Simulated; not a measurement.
# Pb2Cl2F2, PBE: a self-consistent calculation at fixed positions

Program: an electronic-structure code (development build), plane waves with its own PAW datasets. The cell is strained, with displaced atoms. It was generated, and needn't be a real material.

## Input

Lengths are in Å, energies in eV and positions fractional. Keys for the starting density, mixing and convergence are left out.

```yaml
crystal:
  lattice:
    - [4.119446, 0.027699, 0.027226]
    - [0.027699, 4.099225, -0.037957]
    - [0.047995, -0.066913, 7.235308]
  atoms:
    - { symbol: Pb, position: [0.998114, 0.507655, 0.204658], spin: 0.1667 }
    - { symbol: Pb, position: [0.503606, 0.013484, 0.800569], spin: 0.1667 }
    - { symbol: Cl, position: [0.99357, 0.501373, 0.653536], spin: 0.1667 }
    - { symbol: Cl, position: [0.508783, 0.011087, 0.352942], spin: 0.1667 }
    - { symbol: F, position: [0.504179, 0.500928, 0.0096], spin: 0.1667 }
    - { symbol: F, position: [0.996597, 0.998185, 0.00142], spin: 0.1667 }
kpoints:
  mp_grid: { grid: [5, 5, 3], shift: [0.5, 0.5, 0.0] }
magnetization:
  spin_polarized: true
scf:
  occupations: { method: fermi_dirac, width: 0.0216 }
hamiltonian:
  pseudopotentials: { kind: paw }
  xc: pbe
basis:
  ecutwfc: 420
total_charge: 1.0
```

## Result

- Free energy: -27599.0836 eV per cell, -4599.8473 eV per atom (its zero depends on the PAW datasets)
- Energy extrapolated to zero smearing: -27599.0791 eV per cell
- Valence electrons: 55
- k-points at the start of the run: 38
- Spin: collinear
- Total spin moment of the cell: about 1.0 μB

Electrons near each atom are the smooth valence density's integral over a sphere (radii in Å: Pb 1.40, Cl 1.28, F 0.96). The spheres may overlap, only waves up to 11 Å⁻¹ are summed, and the values aren't ionic charges. The spin moments are the program's own, from other spheres that don't overlap.

| Atom | Electrons | Spin moment, μB |
|---|---|---|
| Pb 1 | 11.62 | 0.07 |
| Pb 2 | 11.62 | 0.06 |
| Cl 3 | 6.04 | 0.30 |
| Cl 4 | 6.03 | 0.32 |
| F 5 | 6.64 | 0.07 |
| F 6 | 6.64 | 0.07 |

Long-wave Fourier components of the smooth valence density, as its integral over the cell times exp(-iG·r), in electrons:

| h k l | d, Å | Re | Im |
|---|---|---|---|
| 0 0 1 | 7.234 | 13.4 | -0.44 |
| 1 0 0 | 4.119 | 0.01 | 1.09 |
| 0 1 0 | 4.098 | -0.03 | -0.53 |
| 0 0 2 | 3.617 | -5.25 | -0.24 |
| 1 0 1 | 3.600 | -0.15 | -9.16 |
| 0 1 -1 | 3.595 | -0.68 | -9.70 |
| 1 0 -1 | 3.559 | -0.09 | 9.34 |
| 0 1 1 | 3.538 | 0.96 | 9.91 |
| 1 1 0 | 2.925 | -10.3 | 1.35 |
| 1 -1 0 | 2.886 | -10.1 | -1.13 |
| 0 1 -2 | 2.737 | -0.20 | -13.5 |
| 1 0 2 | 2.736 | -0.52 | -12.8 |
| 1 1 -1 | 2.716 | 9.92 | 0.48 |
| 1 1 1 | 2.708 | 9.75 | -0.22 |

This state isn't known to be the ground state.
